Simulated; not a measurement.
# AuTmSn, r2SCAN: a self-consistent calculation at fixed positions

Program: an electronic-structure code (development build), plane waves with its own PAW datasets. The cell is strained, with displaced atoms. It was generated, and needn't be a real material.

## Input

Lengths are in Å, energies in eV and positions fractional. Keys for the starting density, mixing and convergence are left out.

```yaml
crystal:
  lattice:
    - [-0.057251, 3.302933, 3.289862]
    - [3.247892, -0.011642, 3.244254]
    - [3.243842, 3.253274, -0.007592]
  atoms:
    - { symbol: Au, position: [0.259837, 0.224147, 0.236196] }
    - { symbol: Tm, position: [0.51033, 0.523989, 0.535239], spin: 2.0 }
    - { symbol: Sn, position: [0.971275, 0.037908, 0.002811] }
kpoints:
  mp_grid: { grid: [5, 5, 5], shift: [0.5, 0.5, 0.0] }
magnetization:
  spin_polarized: true
scf:
  occupations: { method: fermi_dirac }
hamiltonian:
  pseudopotentials: { kind: paw }
  xc: r2scan
basis:
  ecutwfc: 500
```

## Result

- Free energy: -32127.0894 eV per cell, -10709.0298 eV per atom (its zero depends on the PAW datasets)
- Energy extrapolated to zero smearing: -32127.0460 eV per cell
- Valence electrons: 56
- k-points at the start of the run: 63
- Spin: collinear
- Total spin moment of the cell: about 1.7 μB

Electrons near each atom are the smooth valence density's integral over a sphere (radii in Å: Au 1.40, Tm 1.40, Sn 1.40). The spheres may overlap, only waves up to 11 Å⁻¹ are summed, and the values aren't ionic charges. The spin moments are the program's own, from other spheres that don't overlap.

| Atom | Electrons | Spin moment, μB |
|---|---|---|
| Au 1 | 18.17 | 0.00 |
| Tm 2 | 20.87 | 1.68 |
| Sn 3 | 12.41 | 0.00 |

Long-wave Fourier components of the smooth valence density, as its integral over the cell times exp(-iG·r), in electrons:

| h k l | d, Å | Re | Im |
|---|---|---|---|
| 1 0 0 | 3.842 | -8.87 | -11.1 |
| 0 1 0 | 3.771 | -5.68 | -13.4 |
| 0 0 1 | 3.765 | -6.20 | -10.1 |
| 1 1 1 | 3.753 | -8.86 | 20.3 |
| 1 0 1 | 3.283 | 11.8 | -3.53 |
| 0 1 1 | 3.274 | 11.6 | -11.3 |
| 1 1 0 | 3.270 | 12.3 | -5.28 |
| 1 -1 0 | 2.340 | 27.6 | 1.70 |
| 1 0 -1 | 2.333 | 27.9 | 1.96 |
| 2 1 1 | 2.330 | 26.6 | -4.61 |
| 0 1 -1 | 2.304 | 27.7 | 0.23 |
| 1 1 2 | 2.297 | 24.8 | -6.22 |
| 1 2 1 | 2.295 | 24.9 | -6.18 |
| 2 0 1 | 1.998 | -5.72 | 12.6 |

This state isn't known to be the ground state. An open f shell has many self-consistent states, and a run often ends in a higher one.
